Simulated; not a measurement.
# ZnGeBe2, PBE: a self-consistent calculation at fixed positions

Program: an electronic-structure code (development build), plane waves with its own PAW datasets. The cell is a known structure type with other elements put in, then strained and with its atoms displaced. It was generated, and needn't be a real material.

## Input

Lengths are in Å, energies in eV and positions fractional. Keys for the starting density, mixing and convergence are left out.

```yaml
crystal:
  lattice:
    - [-0.016963, 2.892701, 2.936111]
    - [2.926435, -0.014709, 2.933858]
    - [2.867213, 2.831226, 0.044513]
  atoms:
    - { symbol: Zn, position: [0.814916, 0.796238, 0.738573] }
    - { symbol: Ge, position: [0.520755, 0.456785, 0.481922] }
    - { symbol: Be, position: [0.947587, 0.005841, 0.035292] }
    - { symbol: Be, position: [0.263015, 0.223093, 0.238195] }
kpoints:
  mp_grid: { grid: [5, 5, 6], shift: [0.0, 0.5, 0.0] }
magnetization:
  spin_polarized: false
scf:
  occupations: { method: fermi_dirac }
  lower_state_search: "off"
hamiltonian:
  pseudopotentials: { kind: paw }
  xc: pbe
basis:
  ecutwfc: 420
```

## Result

- Free energy: -7796.8179 eV per cell, -1949.2045 eV per atom (its zero depends on the PAW datasets)
- Energy extrapolated to zero smearing: -7796.7975 eV per cell
- Valence electrons: 30
- k-points at the start of the run: 76
- Spin: not polarised

Electrons near each atom are the smooth valence density's integral over a sphere (radii in Å: Zn 1.40, Ge 1.40, Be 1.31). The spheres may overlap, only waves up to 11 Å⁻¹ are summed, and the values aren't ionic charges.

| Atom | Electrons |
|---|---|
| Zn 1 | 11.79 |
| Ge 2 | 13.23 |
| Be 3 | 1.92 |
| Be 4 | 1.90 |

Long-wave Fourier components of the smooth valence density, as its integral over the cell times exp(-iG·r), in electrons:

| h k l | d, Å | Re | Im |
|---|---|---|---|
| 1 0 0 | 3.375 | -6.01 | 9.08 |
| 0 1 0 | 3.371 | -6.46 | 5.07 |
| 1 1 1 | 3.348 | -14.5 | -9.02 |
| 0 0 1 | 3.280 | -9.98 | 6.81 |
| 1 1 0 | 2.912 | 3.07 | 6.83 |
| 0 1 1 | 2.904 | 0.71 | 5.12 |
| 1 0 1 | 2.868 | 1.69 | 2.62 |
| 1 2 1 | 2.072 | 10.5 | -1.40 |
| 1 -1 0 | 2.068 | 13.4 | -3.67 |
| 2 1 1 | 2.061 | 10.7 | -4.63 |
| 1 0 -1 | 2.041 | 12.9 | -4.74 |
| 0 1 -1 | 2.027 | 13.3 | -1.11 |
| 1 1 2 | 2.014 | 12.2 | -0.72 |
| 0 2 1 | 1.767 | -8.00 | -8.94 |

This state isn't known to be the ground state.
